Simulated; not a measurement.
# Ca2H2Br2, PBE: a self-consistent calculation at fixed positions

Program: an electronic-structure code (development build), plane waves with its own PAW datasets. The cell is strained, with displaced atoms. It was generated, and needn't be a real material.

## Input

Lengths are in Å, energies in eV and positions fractional. Keys for the starting density, mixing and convergence are left out.

```yaml
crystal:
  lattice:
    - [3.808246, -0.039153, 0.096572]
    - [-0.039153, 3.831072, 0.037792]
    - [0.198025, 0.077493, 8.180656]
  atoms:
    - { symbol: Ca, position: [0.076393, 0.529063, 0.123663] }
    - { symbol: Ca, position: [0.516473, 0.044594, 0.844378] }
    - { symbol: H, position: [0.029698, 0.988671, 0.98321] }
    - { symbol: H, position: [0.476181, 0.46124, 0.96222] }
    - { symbol: Br, position: [0.936286, 0.558236, 0.638621] }
    - { symbol: Br, position: [0.558346, 0.033469, 0.347136] }
kpoints:
  mp_grid: { grid: [5, 5, 3], shift: [0.0, 0.0, 0.0] }
magnetization:
  spin_polarized: false
scf:
  occupations: { method: fermi_dirac }
  lower_state_search: "off"
hamiltonian:
  pseudopotentials: { kind: paw }
  xc: pbe
basis:
  ecutwfc: 420
```

## Result

- Free energy: -9238.5436 eV per cell, -1539.7573 eV per atom (its zero depends on the PAW datasets)
- Energy extrapolated to zero smearing: -9238.5436 eV per cell
- Valence electrons: 36
- k-points at the start of the run: 38
- Spin: not polarised

Electrons near each atom are the smooth valence density's integral over a sphere (radii in Å: Ca 1.40, H 0.66, Br 1.40). The spheres may overlap, only waves up to 11 Å⁻¹ are summed, and the values aren't ionic charges.

| Atom | Electrons |
|---|---|
| Ca 1 | 8.45 |
| Ca 2 | 8.53 |
| H 3 | 0.70 |
| H 4 | 0.73 |
| Br 5 | 6.08 |
| Br 6 | 6.05 |

Long-wave Fourier components of the smooth valence density, as its integral over the cell times exp(-iG·r), in electrons:

| h k l | d, Å | Re | Im |
|---|---|---|---|
| 0 0 1 | 8.172 | 5.65 | 1.16 |
| 0 0 2 | 4.086 | -3.07 | -0.04 |
| 0 1 0 | 3.830 | 0.05 | -0.19 |
| 1 0 0 | 3.804 | -0.79 | 0.40 |
| 1 0 1 | 3.517 | -2.32 | -7.43 |
| 0 1 1 | 3.495 | -0.23 | 2.83 |
| 0 1 -1 | 3.441 | -1.42 | -4.28 |
| 1 0 -1 | 3.385 | 2.76 | 0.20 |
| 1 0 2 | 2.856 | -0.20 | -15.8 |
| 0 1 2 | 2.823 | 1.37 | 14.9 |
| 0 1 -2 | 2.767 | -6.03 | -13.6 |
| 1 -1 0 | 2.728 | -12.5 | -0.91 |
| 0 0 3 | 2.724 | -3.01 | -1.36 |
| 1 0 -2 | 2.717 | 5.10 | 12.6 |

This state isn't known to be the ground state.
